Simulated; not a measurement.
# S4C4Pb2N4, PBE: a self-consistent calculation at fixed positions

Program: an electronic-structure code (development build), plane waves with its own PAW datasets. The cell is strained, with displaced atoms. It was generated, and needn't be a real material.

## Input

Lengths are in Å, energies in eV and positions fractional. Keys for the starting density, mixing and convergence are left out.

```yaml
crystal:
  lattice:
    - [4.862173, 3.364595, 0.072371]
    - [4.732299, -3.172862, 0.121101]
    - [0.173797, 0.068177, -8.339597]
  atoms:
    - { symbol: S, position: [0.230539, 0.358427, 0.844528] }
    - { symbol: S, position: [0.663398, 0.759903, 0.667776] }
    - { symbol: S, position: [0.747616, 0.66763, 0.166981] }
    - { symbol: S, position: [0.343976, 0.231613, 0.328829] }
    - { symbol: C, position: [0.520366, 0.223498, 0.892946] }
    - { symbol: C, position: [0.749536, 0.49304, 0.604506] }
    - { symbol: C, position: [0.49944, 0.736328, 0.108486] }
    - { symbol: C, position: [0.257707, 0.517407, 0.413875] }
    - { symbol: Pb, position: [0.119773, 0.889214, 0.753546] }
    - { symbol: Pb, position: [0.897457, 0.104301, 0.256105] }
    - { symbol: "N", position: [0.719031, 0.169791, 0.941962] }
    - { symbol: "N", position: [0.836836, 0.268646, 0.5482] }
    - { symbol: "N", position: [0.288076, 0.853074, 0.060331] }
    - { symbol: "N", position: [0.166131, 0.723707, 0.446047] }
kpoints:
  mp_grid: { grid: [3, 4, 2], shift: [0.5, 0.0, 0.0] }
magnetization:
  spin_polarized: false
scf:
  occupations: { method: gaussian, width: 0.013 }
  lower_state_search: "off"
hamiltonian:
  pseudopotentials: { kind: paw }
  xc: pbe
basis:
  ecutwfc: 420
```

## Result

- Free energy: -29957.1780 eV per cell, -2139.7984 eV per atom (its zero depends on the PAW datasets)
- Energy extrapolated to zero smearing: -29957.1780 eV per cell
- Valence electrons: 88
- k-points at the start of the run: 14
- Spin: not polarised

Electrons near each atom are the smooth valence density's integral over a sphere (radii in Å: S 1.32, C 1.06, Pb 1.40, N 1.02). The spheres may overlap, only waves up to 11 Å⁻¹ are summed, and the values aren't ionic charges.

| Atom | Electrons |
|---|---|
| S 1 | 5.62 |
| S 2 | 5.91 |
| S 3 | 6.03 |
| S 4 | 5.59 |
| C 5 | 4.80 |
| C 6 | 4.73 |
| C 7 | 4.89 |
| C 8 | 4.98 |
| Pb 9 | 11.75 |
| Pb 10 | 11.76 |
| N 11 | 5.28 |
| N 12 | 5.09 |
| N 13 | 5.13 |
| N 14 | 5.43 |

Long-wave Fourier components of the smooth valence density, as the integral over the cell of the density times exp(-iG·r), in electrons:

| h k l | d, Å | Re | Im |
|---|---|---|---|
| 0 0 1 | 8.341 | -0.22 | -0.19 |
| 1 0 0 | 5.502 | 8.40 | -0.44 |
| 0 1 0 | 5.302 | 10.1 | 0.56 |
| 1 1 0 | 4.795 | 19.4 | -1.17 |
| 1 0 1 | 4.622 | -3.12 | -0.13 |
| 1 0 -1 | 4.564 | -13.1 | -0.36 |
| 0 1 -1 | 4.501 | 12.4 | 0.72 |
| 0 1 1 | 4.449 | 2.68 | -0.87 |
| 0 0 2 | 4.170 | -10.6 | 1.16 |
| 1 1 1 | 4.158 | -2.10 | -0.56 |
| 1 1 -1 | 4.157 | -0.69 | -0.42 |
| 1 0 2 | 3.345 | 2.80 | 1.29 |
| 1 0 -2 | 3.302 | -22.6 | -1.12 |
| 0 1 -2 | 3.299 | -24.7 | -1.75 |

This state isn't known to be the ground state.
